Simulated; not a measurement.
# Be3F6, r2SCAN: a self-consistent calculation at fixed positions

Program: an electronic-structure code (development build), plane waves with its own PAW datasets. The cell is a known structure type with other elements put in, at an estimated volume, with no exact symmetry. It was generated, and needn't be a real material.

## Input

Lengths are in Å, energies in eV and positions fractional. Keys for the starting density, mixing and convergence are left out.

```yaml
crystal:
  lattice:
    - [2.53221782, 4.30872986, 0.05033382]
    - [-2.39704855, 4.23068971, 0.00477244]
    - [0.05002439, 0.03493302, 5.49558661]
  atoms:
    - { symbol: Be, position: [0.503533, 0.502189, 0.989365] }
    - { symbol: Be, position: [0.527574, 0.989486, 0.321476] }
    - { symbol: Be, position: [0.983185, 0.489127, 0.644038] }
    - { symbol: F, position: [0.188903, 0.212716, 0.501091] }
    - { symbol: F, position: [0.805488, 0.409109, 0.830976] }
    - { symbol: F, position: [0.590296, 0.175547, 0.18] }
    - { symbol: F, position: [0.790265, 0.794226, 0.49903] }
    - { symbol: F, position: [0.189346, 0.600167, 0.85188] }
    - { symbol: F, position: [0.417052, 0.804218, 0.180668] }
kpoints:
  mp_grid: { grid: [4, 4, 4], shift: [0.0, 0.0, 0.5] }
magnetization:
  spin_polarized: false
scf:
  occupations: { method: fermi_dirac, width: 0.0303 }
  lower_state_search: "off"
hamiltonian:
  pseudopotentials: { kind: paw }
  xc: r2scan
basis:
  ecutwfc: 500
```

## Result

- Free energy: -5151.3013 eV per cell, -572.3668 eV per atom (its zero depends on the PAW datasets)
- Energy extrapolated to zero smearing: -5151.3013 eV per cell
- Valence electrons: 48
- k-points at the start of the run: 32
- Spin: not polarised

Electrons near each atom are the smooth valence density's integral over a sphere (radii in Å: Be 1.31, F 0.96). The spheres may overlap, only waves up to 11 Å⁻¹ are summed, and the values aren't ionic charges.

| Atom | Electrons |
|---|---|
| Be 1 | 3.97 |
| Be 2 | 6.75 |
| Be 3 | 5.79 |
| F 4 | 6.85 |
| F 5 | 6.85 |
| F 6 | 6.89 |
| F 7 | 6.86 |
| F 8 | 6.78 |
| F 9 | 6.84 |

Long-wave Fourier components of the smooth valence density, as its integral over the cell times exp(-iG·r), in electrons:

| h k l | d, Å | Re | Im |
|---|---|---|---|
| 0 0 1 | 5.495 | -0.54 | -0.96 |
| 1 0 0 | 4.326 | -3.09 | 0.76 |
| 1 1 0 | 4.268 | -6.71 | -0.50 |
| 0 1 0 | 4.210 | -2.95 | 0.57 |
| 1 0 1 | 3.436 | -6.39 | 12.8 |
| 1 1 1 | 3.391 | 13.7 | 2.06 |
| 1 0 -1 | 3.363 | -6.11 | -14.2 |
| 0 1 -1 | 3.357 | -7.00 | 13.9 |
| 1 1 -1 | 3.350 | 12.3 | 0.17 |
| 0 1 1 | 3.327 | -6.15 | -12.4 |
| 0 0 2 | 2.747 | -0.51 | 1.40 |
| 2 1 0 | 2.498 | -4.21 | -1.10 |
| 1 -1 0 | 2.463 | -6.38 | 1.29 |
| 1 2 0 | 2.431 | -5.12 | 1.28 |

This state isn't known to be the ground state.
